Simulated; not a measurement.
# Be2Li2P2, LDA: a self-consistent calculation at fixed positions

Program: an electronic-structure code (development build), plane waves with its own PAW datasets. The cell matches entry 9008325 of the Crystallography Open Database, at 0.979 times its volume per atom.

## Input

Lengths are in Å, energies in eV and positions fractional. Keys for the starting density, mixing and convergence are left out.

```yaml
crystal:
  lattice:
    - [3.591122, 0.0, 0.0]
    - [0.0, 3.591122, 0.0]
    - [0.0, 0.0, 5.988844]
  atoms:
    - { symbol: Be, position: [0.0, 0.0, 0.0] }
    - { symbol: Be, position: [0.5, 0.5, 0.0] }
    - { symbol: Li, position: [0.5, 0.0, 0.659] }
    - { symbol: Li, position: [0.0, 0.5, 0.341] }
    - { symbol: P, position: [0.5, 0.0, 0.219] }
    - { symbol: P, position: [0.0, 0.5, 0.781] }
kpoints:
  mp_grid: { grid: [5, 5, 3], shift: [0.0, 0.0, 0.5] }
magnetization:
  spin_polarized: false
scf:
  occupations: { method: fermi_dirac, width: 0.0767 }
  lower_state_search: "off"
hamiltonian:
  pseudopotentials: { kind: paw }
  xc: lda
basis:
  ecutwfc: 420
```

## Result

- Free energy: -2035.3189 eV per cell, -339.2198 eV per atom (its zero depends on the PAW datasets)
- Energy extrapolated to zero smearing: -2035.3189 eV per cell
- Valence electrons: 20
- k-points at the start of the run: 12
- Spin: not polarised

Electrons near each atom are the smooth valence density's integral over a sphere (radii in Å: Be 1.31, Li 1.40, P 1.39). The spheres may overlap, only waves up to 11 Å⁻¹ are summed, and the values aren't ionic charges.

| Atom | Electrons |
|---|---|
| Be 1 | 2.26 |
| Be 2 | 2.26 |
| Li 3 | 2.81 |
| Li 4 | 2.81 |
| P 5 | 4.77 |
| P 6 | 4.77 |

Long-wave Fourier components of the smooth valence density, as its integral over the cell times exp(-iG·r), in electrons:

| h k l | d, Å | Re | Im |
|---|---|---|---|
| 0 0 1 | 5.989 | 1.72 | 0.00 |
| 0 1 1 | 3.080 | 0.00 | -0.70 |
| 0 1 -1 | 3.080 | 0.00 | 0.70 |
| 1 0 1 | 3.080 | 0.00 | 0.70 |
| 1 0 -1 | 3.080 | 0.00 | -0.70 |
| 0 0 2 | 2.994 | -3.79 | 0.00 |
| 1 1 0 | 2.539 | -5.04 | 0.00 |
| 1 -1 0 | 2.539 | -5.04 | 0.00 |
| 1 1 1 | 2.338 | 1.87 | 0.00 |
| 1 1 -1 | 2.338 | 1.87 | 0.00 |
| 1 -1 1 | 2.338 | 1.87 | 0.00 |
| 1 -1 -1 | 2.338 | 1.87 | 0.00 |
| 0 1 2 | 2.300 | 0.00 | -3.57 |
| 0 1 -2 | 2.300 | 0.00 | 3.57 |

This state isn't known to be the ground state.
